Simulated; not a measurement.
# Ir4Ge8Tb4, PBE: a self-consistent calculation at fixed positions

Program: an electronic-structure code (development build), plane waves with its own PAW datasets. The cell matches entry 1526085 of the Crystallography Open Database, at 1.020 times its volume per atom.

## Input

Lengths are in Å, energies in eV and positions fractional. Keys for the starting density, mixing and convergence are left out.

```yaml
crystal:
  lattice:
    - [0.0, 0.0, 8.866606]
    - [4.285533, 0.0, 0.0]
    - [2.142766, 8.020955, -4.433303]
  atoms:
    - { symbol: Ir, position: [0.3962, 0.3553, 0.2894] }
    - { symbol: Ir, position: [0.1068, 0.6447, 0.7106] }
    - { symbol: Ir, position: [0.6038, 0.6447, 0.7106] }
    - { symbol: Ir, position: [0.8932, 0.3553, 0.2894] }
    - { symbol: Ge, position: [0.6443, 0.2026, 0.5948] }
    - { symbol: Ge, position: [0.0495, 0.7974, 0.4052] }
    - { symbol: Ge, position: [0.3557, 0.7974, 0.4052] }
    - { symbol: Ge, position: [0.9505, 0.2026, 0.5948] }
    - { symbol: Ge, position: [0.5739, 0.4261, 0.1478] }
    - { symbol: Ge, position: [0.4261, 0.5739, 0.8522] }
    - { symbol: Tb, position: [0.2575, 0.0, 0.0] }
    - { symbol: Tb, position: [0.7425, 0.0, 0.0] }
    - { symbol: Ge, position: [0.0761, 0.4239, 0.1522] }
    - { symbol: Ge, position: [0.9239, 0.5761, 0.8478] }
    - { symbol: Tb, position: [0.7106, 0.7894, 0.4212] }
    - { symbol: Tb, position: [0.2894, 0.2106, 0.5788] }
kpoints:
  mp_grid: { grid: [3, 4, 3], shift: [0.0, 0.0, 0.0] }
magnetization:
  spin_polarized: false
scf:
  occupations: { method: fermi_dirac }
  lower_state_search: "off"
hamiltonian:
  pseudopotentials: { kind: paw }
  xc: pbe
basis:
  ecutwfc: 420
```

## Result

- Free energy: -121867.8445 eV per cell, -7616.7403 eV per atom (its zero depends on the PAW datasets)
- Energy extrapolated to zero smearing: -121866.2021 eV per cell
- Valence electrons: 256
- k-points at the start of the run: 14
- Spin: not polarised

Electrons near each atom are the smooth valence density's integral over a sphere (radii in Å: Ir 1.40, Ge 1.40, Tb 1.40). The spheres may overlap, only waves up to 11 Å⁻¹ are summed, and the values aren't ionic charges.

| Atom | Electrons |
|---|---|
| Ir 1 | 16.22 |
| Ir 2 | 16.22 |
| Ir 3 | 16.22 |
| Ir 4 | 16.22 |
| Ge 5 | 13.26 |
| Ge 6 | 13.26 |
| Ge 7 | 13.26 |
| Ge 8 | 13.26 |
| Ge 9 | 13.31 |
| Ge 10 | 13.31 |
| Tb 11 | 16.82 |
| Tb 12 | 16.82 |
| Ge 13 | 13.11 |
| Ge 14 | 13.11 |
| Tb 15 | 16.95 |
| Tb 16 | 16.95 |

Long-wave Fourier components of the smooth valence density, as its integral over the cell times exp(-iG·r), in electrons:

| h k l | d, Å | Re | Im |
|---|---|---|---|
| 0 0 1 | 8.021 | -23.9 | 0.00 |
| 1 0 0 | 7.760 | -1.93 | 0.00 |
| 1 0 -1 | 7.760 | -1.93 | 0.00 |
| 1 0 1 | 4.579 | -2.46 | 0.00 |
| 1 0 -2 | 4.579 | -2.46 | 0.00 |
| 2 0 -1 | 4.433 | -22.4 | 0.00 |
| 0 1 0 | 4.140 | -22.9 | 0.00 |
| 0 1 1 | 4.140 | -22.9 | 0.00 |
| 0 0 2 | 4.011 | 2.13 | 0.00 |
| 2 0 0 | 3.880 | -1.35 | 0.00 |
| 2 0 -2 | 3.880 | -1.35 | 0.00 |
| 1 1 0 | 3.858 | -3.21 | 0.00 |
| 1 -1 -1 | 3.858 | -3.21 | 0.00 |
| 1 1 1 | 3.477 | 2.09 | 0.00 |

This state isn't known to be the ground state.
